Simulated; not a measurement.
# Ge6ZrFe6, r2SCAN: a self-consistent calculation at fixed positions

Program: an electronic-structure code (development build), plane waves with its own PAW datasets. The cell is a known structure type with other elements put in, at an estimated volume. It was generated, and needn't be a real material.

## Input

Lengths are in Å, energies in eV and positions fractional. Keys for the starting density, mixing and convergence are left out.

```yaml
crystal:
  lattice:
    - [2.572319, 4.455382, 0.0]
    - [-2.572319, 4.455382, 0.0]
    - [0.0, 0.0, 7.937034]
  atoms:
    - { symbol: Ge, position: [0.3333, 0.3334, 0.0] }
    - { symbol: Ge, position: [0.6666, 0.6667, 0.0] }
    - { symbol: Ge, position: [0.0, 0.0, 0.3418] }
    - { symbol: Ge, position: [0.0, 0.0, 0.6582] }
    - { symbol: Zr, position: [0.0, 0.0, 0.0] }
    - { symbol: Fe, position: [0.5, 0.5, 0.2491] }
    - { symbol: Fe, position: [0.5, 0.0, 0.2491] }
    - { symbol: Fe, position: [0.0, 0.5, 0.2491] }
    - { symbol: Fe, position: [0.0, 0.5, 0.7509] }
    - { symbol: Fe, position: [0.5, 0.0, 0.7509] }
    - { symbol: Fe, position: [0.5, 0.5, 0.7509] }
    - { symbol: Ge, position: [0.3333, 0.3334, 0.5] }
    - { symbol: Ge, position: [0.6666, 0.6667, 0.5] }
kpoints:
  mp_grid: { grid: [4, 4, 3], shift: [0.0, 0.0, 0.0] }
magnetization:
  spin_polarized: false
scf:
  occupations: { method: fermi_dirac }
  lower_state_search: "off"
hamiltonian:
  pseudopotentials: { kind: paw }
  xc: r2scan
basis:
  ecutwfc: 500
```

## Result

- Free energy: -56926.1149 eV per cell, -4378.9319 eV per atom (its zero depends on the PAW datasets)
- Energy extrapolated to zero smearing: -56925.7670 eV per cell
- Valence electrons: 192
- k-points at the start of the run: 14
- Spin: not polarised

Electrons near each atom are the smooth valence density's integral over a sphere (radii in Å: Ge 1.40, Zr 1.40, Fe 1.40). The spheres may overlap, only waves up to 11 Å⁻¹ are summed, and the values aren't ionic charges.

| Atom | Electrons |
|---|---|
| Ge 1 | 13.38 |
| Ge 2 | 13.38 |
| Ge 3 | 13.11 |
| Ge 4 | 13.11 |
| Zr 5 | 9.97 |
| Fe 6 | 16.06 |
| Fe 7 | 16.05 |
| Fe 8 | 16.05 |
| Fe 9 | 16.05 |
| Fe 10 | 16.05 |
| Fe 11 | 16.06 |
| Ge 12 | 13.20 |
| Ge 13 | 13.20 |

Long-wave Fourier components of the smooth valence density, as its integral over the cell times exp(-iG·r), in electrons:

| h k l | d, Å | Re | Im |
|---|---|---|---|
| 0 0 1 | 7.937 | -3.14 | 0.00 |
| 0 1 0 | 4.455 | -18.9 | 0.01 |
| 1 0 0 | 4.455 | -18.9 | -0.01 |
| 1 1 0 | 4.455 | -18.9 | 0.00 |
| 0 0 2 | 3.969 | -35.6 | 0.00 |
| 0 1 1 | 3.885 | -4.57 | 0.00 |
| 0 1 -1 | 3.885 | -4.57 | 0.00 |
| 1 0 1 | 3.885 | -4.57 | 0.00 |
| 1 0 -1 | 3.885 | -4.57 | 0.00 |
| 1 1 1 | 3.885 | -4.57 | 0.00 |
| 1 1 -1 | 3.885 | -4.57 | 0.00 |
| 0 1 2 | 2.963 | 1.59 | 0.01 |
| 0 1 -2 | 2.963 | 1.59 | 0.01 |
| 1 0 2 | 2.963 | 1.59 | -0.01 |

This state isn't known to be the ground state.
